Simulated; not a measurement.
# Se4Cm2, PBE: a self-consistent calculation at fixed positions

Program: an electronic-structure code (development build), plane waves with its own PAW datasets. The cell is disordered. It was generated, and needn't be a real material.

## Input

Lengths are in Å, energies in eV and positions fractional. Keys for the starting density, mixing and convergence are left out.

```yaml
crystal:
  lattice:
    - [5.113257, -1.211883, 0.265662]
    - [-0.625784, 4.945611, -0.200511]
    - [0.557089, 0.490432, 6.475003]
  atoms:
    - { symbol: Se, position: [0.593693, 0.976088, 0.847705] }
    - { symbol: Se, position: [0.080548, 0.087207, 0.50333] }
    - { symbol: Se, position: [0.995334, 0.743498, 0.171799] }
    - { symbol: Se, position: [0.853621, 0.511279, 0.639385] }
    - { symbol: Cm, position: [0.454866, 0.728548, 0.425269] }
    - { symbol: Cm, position: [0.220479, 0.335393, 0.924339] }
kpoints:
  mp_grid: { grid: [4, 4, 3], shift: [0.0, 0.5, 0.0] }
magnetization:
  spin_polarized: false
scf:
  occupations: { method: fermi_dirac }
  lower_state_search: "off"
hamiltonian:
  pseudopotentials: { kind: paw }
  xc: pbe
basis:
  ecutwfc: 420
```

## Result

- Free energy: -54261.0444 eV per cell, -9043.5074 eV per atom (its zero depends on the PAW datasets)
- Energy extrapolated to zero smearing: -54260.3425 eV per cell
- Valence electrons: 100
- k-points at the start of the run: 24
- Spin: not polarised

Electrons near each atom are the smooth valence density's integral over a sphere (radii in Å: Se 1.40, Cm 1.40). The spheres may overlap, only waves up to 11 Å⁻¹ are summed, and the values aren't ionic charges.

| Atom | Electrons |
|---|---|
| Se 1 | 14.95 |
| Se 2 | 14.96 |
| Se 3 | 14.97 |
| Se 4 | 14.91 |
| Cm 5 | 15.45 |
| Cm 6 | 15.42 |

Long-wave Fourier components of the smooth valence density, as its integral over the cell times exp(-iG·r), in electrons:

| h k l | d, Å | Re | Im |
|---|---|---|---|
| 0 0 1 | 6.458 | -8.62 | 10.7 |
| 1 0 0 | 4.881 | 11.9 | -5.14 |
| 0 1 0 | 4.658 | 2.16 | 11.2 |
| 1 -1 0 | 4.203 | 3.66 | 6.25 |
| 1 0 1 | 4.169 | -12.7 | -11.3 |
| 0 1 1 | 3.909 | 19.4 | -7.60 |
| 1 0 -1 | 3.666 | 5.09 | 3.94 |
| 0 1 -1 | 3.659 | -18.0 | -5.50 |
| 1 -1 1 | 3.608 | -12.0 | -5.80 |
| 1 -1 -1 | 3.442 | 3.77 | 8.76 |
| 0 0 2 | 3.229 | 11.3 | 6.43 |
| 1 1 0 | 2.893 | -17.2 | -7.46 |
| 1 0 2 | 2.874 | 13.1 | -45.0 |
| 1 1 1 | 2.769 | -10.6 | 13.6 |

This state isn't known to be the ground state.
